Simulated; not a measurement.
# F6CrSn, r2SCAN: a self-consistent calculation at fixed positions

Program: an electronic-structure code (development build), plane waves with its own PAW datasets. The cell is a known structure type with other elements put in, at an estimated volume. It was generated, and needn't be a real material.

## Input

Lengths are in Å, energies in eV and positions fractional. Keys for the starting density, mixing and convergence are left out.

```yaml
crystal:
  lattice:
    - [5.28518677, 0.0, 0.0]
    - [-2.64259339, 4.57710756, 0.0]
    - [0.0, -3.05140167, 4.71044883]
  atoms:
    - { symbol: F, position: [0.421, 0.23, 0.249] }
    - { symbol: F, position: [0.019, 0.44, 0.249] }
    - { symbol: F, position: [0.809, 0.828, 0.249] }
    - { symbol: F, position: [0.579, 0.77, 0.751] }
    - { symbol: F, position: [0.981, 0.56, 0.751] }
    - { symbol: F, position: [0.191, 0.172, 0.751] }
    - { symbol: Cr, position: [0.5, 0.0, 0.5] }
    - { symbol: Sn, position: [0.0, 0.0, 0.0] }
kpoints:
  mp_grid: { grid: [4, 5, 4], shift: [0.0, 0.5, 0.5] }
magnetization:
  spin_polarized: true
scf:
  occupations: { method: fermi_dirac }
hamiltonian:
  pseudopotentials: { kind: paw }
  xc: r2scan
basis:
  ecutwfc: 500
```

## Result

- Free energy: -14282.1343 eV per cell, -1785.2668 eV per atom (its zero depends on the PAW datasets)
- Energy extrapolated to zero smearing: -14282.1213 eV per cell
- Valence electrons: 70
- k-points at the start of the run: 40
- Spin: collinear
- Total spin moment of the cell: about 4.0 μB

Electrons near each atom are the smooth valence density's integral over a sphere (radii in Å: F 0.96, Cr 1.40, Sn 1.40). The spheres may overlap, only waves up to 11 Å⁻¹ are summed, and the values aren't ionic charges. The spin moments are the program's own, from other spheres that don't overlap.

| Atom | Electrons | Spin moment, μB |
|---|---|---|
| F 1 | 6.72 | 0.01 |
| F 2 | 6.72 | 0.01 |
| F 3 | 6.71 | -0.01 |
| F 4 | 6.72 | 0.01 |
| F 5 | 6.72 | 0.01 |
| F 6 | 6.71 | -0.01 |
| Cr 7 | 12.36 | 3.56 |
| Sn 8 | 12.57 | 0.00 |

Long-wave Fourier components of the smooth valence density, as its integral over the cell times exp(-iG·r), in electrons:

| h k l | d, Å | Re | Im |
|---|---|---|---|
| 0 0 1 | 4.710 | -0.57 | 0.00 |
| 0 1 -1 | 4.354 | 5.16 | 0.00 |
| 1 -1 0 | 4.354 | 5.09 | 0.00 |
| 1 0 0 | 4.354 | 5.12 | 0.00 |
| 0 1 0 | 3.841 | 15.7 | 0.00 |
| 1 0 -1 | 3.841 | 15.8 | 0.00 |
| 1 -1 1 | 3.841 | 15.7 | 0.00 |
| 1 -1 -1 | 2.797 | 20.1 | 0.00 |
| 0 1 -2 | 2.797 | 20.0 | 0.00 |
| 1 0 1 | 2.797 | 19.9 | 0.00 |
| 1 1 -1 | 2.643 | 2.24 | 0.00 |
| 1 -2 1 | 2.643 | 2.23 | 0.00 |
| 2 -1 0 | 2.643 | 2.28 | 0.00 |
| 0 1 1 | 2.405 | -6.04 | 0.00 |

This state isn't known to be the ground state.
